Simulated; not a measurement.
# Si2LaCo2, r2SCAN: a self-consistent calculation at fixed positions

Program: an electronic-structure code (development build), plane waves with its own PAW datasets. The cell is a known structure type with other elements put in, at an estimated volume. It was generated, and needn't be a real material.

## Input

Lengths are in Å, energies in eV and positions fractional. Keys for the starting density, mixing and convergence are left out.

```yaml
crystal:
  lattice:
    - [0.0, 3.962832, 0.0]
    - [3.962832, 0.0, 0.0]
    - [1.981416, 1.981416, -4.958543]
  atoms:
    - { symbol: Si, position: [0.38, 0.38, 0.24] }
    - { symbol: Si, position: [0.62, 0.62, 0.76] }
    - { symbol: La, position: [0.0, 0.0, 0.0] }
    - { symbol: Co, position: [0.75, 0.25, 0.5] }
    - { symbol: Co, position: [0.25, 0.75, 0.5] }
kpoints:
  mp_grid: { grid: [5, 5, 4], shift: [0.0, 0.0, 0.5] }
magnetization:
  spin_polarized: false
scf:
  occupations: { method: methfessel_paxton, width: 0.0689 }
  lower_state_search: "off"
hamiltonian:
  pseudopotentials: { kind: paw }
  xc: r2scan
basis:
  ecutwfc: 500
```

## Result

- Free energy: -17808.6917 eV per cell, -3561.7383 eV per atom (its zero depends on the PAW datasets)
- Energy extrapolated to zero smearing: -17808.6908 eV per cell
- Valence electrons: 53
- k-points at the start of the run: 30
- Spin: not polarised

Electrons near each atom are the smooth valence density's integral over a sphere (radii in Å: Si 1.40, La 1.40, Co 1.39). The spheres may overlap, only waves up to 11 Å⁻¹ are summed, and the values aren't ionic charges.

| Atom | Electrons |
|---|---|
| Si 1 | 3.77 |
| Si 2 | 3.77 |
| La 3 | 8.35 |
| Co 4 | 16.89 |
| Co 5 | 16.89 |

Long-wave Fourier components of the smooth valence density, as its integral over the cell times exp(-iG·r), in electrons:

| h k l | d, Å | Re | Im |
|---|---|---|---|
| 0 0 1 | 4.958 | -22.6 | 0.00 |
| 0 1 0 | 3.680 | 2.90 | 0.00 |
| 0 1 1 | 3.680 | 2.91 | 0.00 |
| 1 0 0 | 3.680 | 2.90 | 0.00 |
| 1 0 1 | 3.680 | 2.91 | 0.00 |
| 1 1 1 | 2.802 | -19.1 | 0.00 |
| 1 -1 0 | 2.802 | -19.1 | 0.00 |
| 0 1 2 | 2.538 | 3.60 | 0.00 |
| 0 1 -1 | 2.538 | 3.60 | 0.00 |
| 1 0 2 | 2.538 | 3.60 | 0.00 |
| 1 0 -1 | 2.538 | 3.60 | 0.00 |
| 0 0 2 | 2.479 | 24.0 | 0.00 |
| 1 1 0 | 2.440 | 24.9 | 0.00 |
| 1 1 2 | 2.440 | 24.9 | 0.00 |

This state isn't known to be the ground state.
